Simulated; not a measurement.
# KNO2, a composed functional: a self-consistent calculation at fixed positions

Program: an electronic-structure code (development build), plane waves with its own PAW datasets. The cell is a known structure type with other elements put in, then strained and with its atoms displaced. It was generated, and needn't be a real material.

## Input

Lengths are in Å, energies in eV and positions fractional. Keys for the starting density, mixing and convergence are left out.

```yaml
crystal:
  lattice:
    - [-1.843627, 3.034583, 2.897963]
    - [3.976613, 0.062396, 0.12437]
    - [1.941982, 3.001717, -2.800186]
  atoms:
    - { symbol: K, position: [0.588722, 0.00155, 0.612315] }
    - { symbol: "N", position: [0.136704, 0.029694, 0.113845] }
    - { symbol: O, position: [0.153345, 0.158844, 0.798241] }
    - { symbol: O, position: [0.744126, 0.793786, 0.195791] }
kpoints:
  mp_grid: { grid: [3, 3, 3], shift: [0, 0, 0] }
magnetization:
  spin_polarized: false
scf:
  occupations: { method: fermi_dirac }
hamiltonian:
  pseudopotentials: { kind: paw }
  xc: { exchange: pbe, correlation: pbe, exx: { coeff: 0.441 } }
basis:
  ecutwfc: 420
```

## Result

The hybrid ran on the mesh above. Its free energy and density were then corrected to a 4×5×5 mesh, by adding the change that a PBE run showed between the two meshes.

- Free energy: -3053.2298 eV per cell, -763.3075 eV per atom (its zero depends on the PAW datasets)
- Valence electrons: 26
- k-points at the start of the run: 14
- Spin: not polarised

Electrons near each atom are the smooth valence density's integral over a sphere (radii in Å: K 1.40, N 1.02, O 0.95). The spheres may overlap, only waves up to 11 Å⁻¹ are summed, and the values aren't ionic charges.

| Atom | Electrons |
|---|---|
| K 1 | 7.90 |
| N 2 | 4.93 |
| O 3 | 5.83 |
| O 4 | 5.50 |

Long-wave Fourier components of the smooth valence density, as the integral over the cell of the density times exp(-iG·r), in electrons:

| h k l | d, Å | Re | Im |
|---|---|---|---|
| 1 0 0 | 4.252 | -0.37 | 1.68 |
| 0 0 1 | 4.122 | 1.16 | 1.53 |
| 0 1 0 | 3.379 | 12.8 | -0.02 |
| 0 1 1 | 3.363 | 7.08 | 2.55 |
| 1 -1 0 | 3.270 | 6.98 | 2.33 |
| 1 -1 -1 | 3.185 | 10.2 | 1.34 |
| 1 0 1 | 3.016 | 9.75 | -4.91 |
| 1 0 -1 | 2.906 | 0.95 | -1.72 |
| 1 1 1 | 2.301 | 2.79 | -4.40 |
| 1 1 0 | 2.280 | -6.86 | -2.39 |
| 0 1 -1 | 2.211 | -5.75 | -1.75 |
| 1 -1 1 | 2.202 | 4.15 | -4.77 |
| 0 1 2 | 2.198 | 1.57 | -5.12 |
| 2 -1 0 | 2.182 | 2.28 | -4.67 |

This state isn't known to be the ground state.
